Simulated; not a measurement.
# AgZr3, r2SCAN: a self-consistent calculation at fixed positions

Program: an electronic-structure code (development build), plane waves with its own PAW datasets. The cell is a slab in vacuum. It was generated, and needn't be a real material.

## Input

Lengths are in Å, energies in eV and positions fractional. Keys for the starting density, mixing and convergence are left out.

```yaml
crystal:
  lattice:
    - [4.561564, 0.0, 0.0]
    - [-0.01522, -3.949662, 0.0]
    - [0.0, 0.0, 19.41869396]
  atoms:
    - { symbol: Ag, position: [0.984874, 0.929585, 0.56227746] }
    - { symbol: Zr, position: [0.500719, 0.011866, 0.43772254] }
    - { symbol: Zr, position: [0.934529, 0.574871, 0.44184562] }
    - { symbol: Zr, position: [0.466548, 0.57036, 0.5561697] }
kpoints:
  mp_grid: { grid: [4, 5, 1], shift: [0.5, 0.5, 0.0] }
magnetization:
  spin_polarized: false
scf:
  occupations: { method: fermi_dirac }
  lower_state_search: "off"
hamiltonian:
  pseudopotentials: { kind: paw }
  xc: r2scan
efield:
  axis: 3
  dipole_correction: true
basis:
  ecutwfc: 500
```

## Result

- Free energy: -20184.4008 eV per cell, -5046.1002 eV per atom (its zero depends on the PAW datasets)
- Energy extrapolated to zero smearing: -20184.2963 eV per cell
- Valence electrons: 55
- k-points at the start of the run: 10
- Spin: not polarised

Electrons near each atom are the smooth valence density's integral over a sphere (radii in Å: Ag 1.40, Zr 1.40). The spheres may overlap, only waves up to 11 Å⁻¹ are summed, and the values aren't ionic charges.

| Atom | Electrons |
|---|---|
| Ag 1 | 18.21 |
| Zr 2 | 10.14 |
| Zr 3 | 10.12 |
| Zr 4 | 9.99 |

Long-wave Fourier components of the smooth valence density, as its integral over the cell times exp(-iG·r), in electrons:

| h k l | d, Å | Re | Im |
|---|---|---|---|
| 0 0 1 | 19.419 | -50.3 | 2.54 |
| 0 0 2 | 9.709 | 37.5 | -4.81 |
| 0 0 3 | 6.473 | -20.3 | 6.43 |
| 0 0 4 | 4.855 | 2.94 | -7.05 |
| 1 0 0 | 4.561 | 6.71 | 3.26 |
| 1 0 1 | 4.441 | -4.83 | 0.71 |
| 1 0 -1 | 4.441 | -7.37 | -6.63 |
| 1 0 2 | 4.129 | 2.18 | -4.33 |
| 1 0 -2 | 4.129 | 6.67 | 8.67 |
| 0 1 0 | 3.950 | 7.37 | 12.6 |
| 0 0 5 | 3.884 | 11.4 | 6.53 |
| 0 1 1 | 3.870 | -9.14 | -9.29 |
| 0 1 -1 | 3.870 | -4.07 | -13.9 |
| 1 0 3 | 3.729 | 0.70 | 6.79 |

This state isn't known to be the ground state.
